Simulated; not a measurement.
# Cs2Au2Cl6, r2SCAN: a self-consistent calculation at fixed positions

Program: an electronic-structure code (development build), plane waves with its own PAW datasets. The cell matches entry 1510091 of the Crystallography Open Database, at 1.338 times its volume per atom.

## Input

Lengths are in Å, energies in eV and positions fractional. Keys for the starting density, mixing and convergence are left out.

```yaml
crystal:
  lattice:
    - [0.0, 5.254976, 5.254976]
    - [5.254976, 0.0, 5.254976]
    - [5.254976, 5.254976, 0.0]
  atoms:
    - { symbol: Cs, position: [0.25, 0.25, 0.25] }
    - { symbol: Cs, position: [0.75, 0.75, 0.75] }
    - { symbol: Au, position: [0.5, 0.5, 0.5] }
    - { symbol: Au, position: [0.0, 0.0, 0.0] }
    - { symbol: Cl, position: [0.76, 0.24, 0.24] }
    - { symbol: Cl, position: [0.24, 0.76, 0.24] }
    - { symbol: Cl, position: [0.24, 0.76, 0.76] }
    - { symbol: Cl, position: [0.76, 0.24, 0.76] }
    - { symbol: Cl, position: [0.24, 0.24, 0.76] }
    - { symbol: Cl, position: [0.76, 0.76, 0.24] }
kpoints:
  mp_grid: { grid: [3, 3, 3], shift: [0.0, 0.0, 0.0] }
magnetization:
  spin_polarized: false
scf:
  occupations: { method: fermi_dirac }
  lower_state_search: "off"
hamiltonian:
  pseudopotentials: { kind: paw }
  xc: r2scan
basis:
  ecutwfc: 500
```

## Result

- Free energy: -44211.7118 eV per cell, -4421.1712 eV per atom (its zero depends on the PAW datasets)
- Energy extrapolated to zero smearing: -44211.6458 eV per cell
- Valence electrons: 98
- k-points at the start of the run: 4
- Spin: not polarised

Electrons near each atom are the smooth valence density's integral over a sphere (radii in Å: Cs 1.40, Au 1.40, Cl 1.28). The spheres may overlap, only waves up to 11 Å⁻¹ are summed, and the values aren't ionic charges.

| Atom | Electrons |
|---|---|
| Cs 1 | 6.67 |
| Cs 2 | 6.67 |
| Au 3 | 17.53 |
| Au 4 | 17.71 |
| Cl 5 | 6.19 |
| Cl 6 | 6.19 |
| Cl 7 | 6.19 |
| Cl 8 | 6.19 |
| Cl 9 | 6.19 |
| Cl 10 | 6.19 |

Long-wave Fourier components of the smooth valence density, as the integral over the cell of the density times exp(-iG·r), in electrons:

| h k l | d, Å | Re | Im |
|---|---|---|---|
| 0 0 1 | 6.068 | 2.19 | 0.00 |
| 0 1 0 | 6.068 | 2.19 | 0.00 |
| 1 0 0 | 6.068 | 2.19 | 0.00 |
| 1 1 1 | 6.068 | 2.19 | 0.00 |
| 0 1 1 | 5.255 | 31.1 | 0.00 |
| 1 0 1 | 5.255 | 31.1 | 0.00 |
| 1 1 0 | 5.255 | 31.1 | 0.00 |
| 0 1 -1 | 3.716 | 26.7 | 0.00 |
| 1 0 -1 | 3.716 | 26.7 | 0.00 |
| 1 1 2 | 3.716 | 26.7 | 0.00 |
| 1 -1 0 | 3.716 | 26.7 | 0.00 |
| 1 2 1 | 3.716 | 26.7 | 0.00 |
| 2 1 1 | 3.716 | 26.7 | 0.00 |
| 0 1 2 | 3.169 | -0.55 | 0.00 |

This state isn't known to be the ground state.
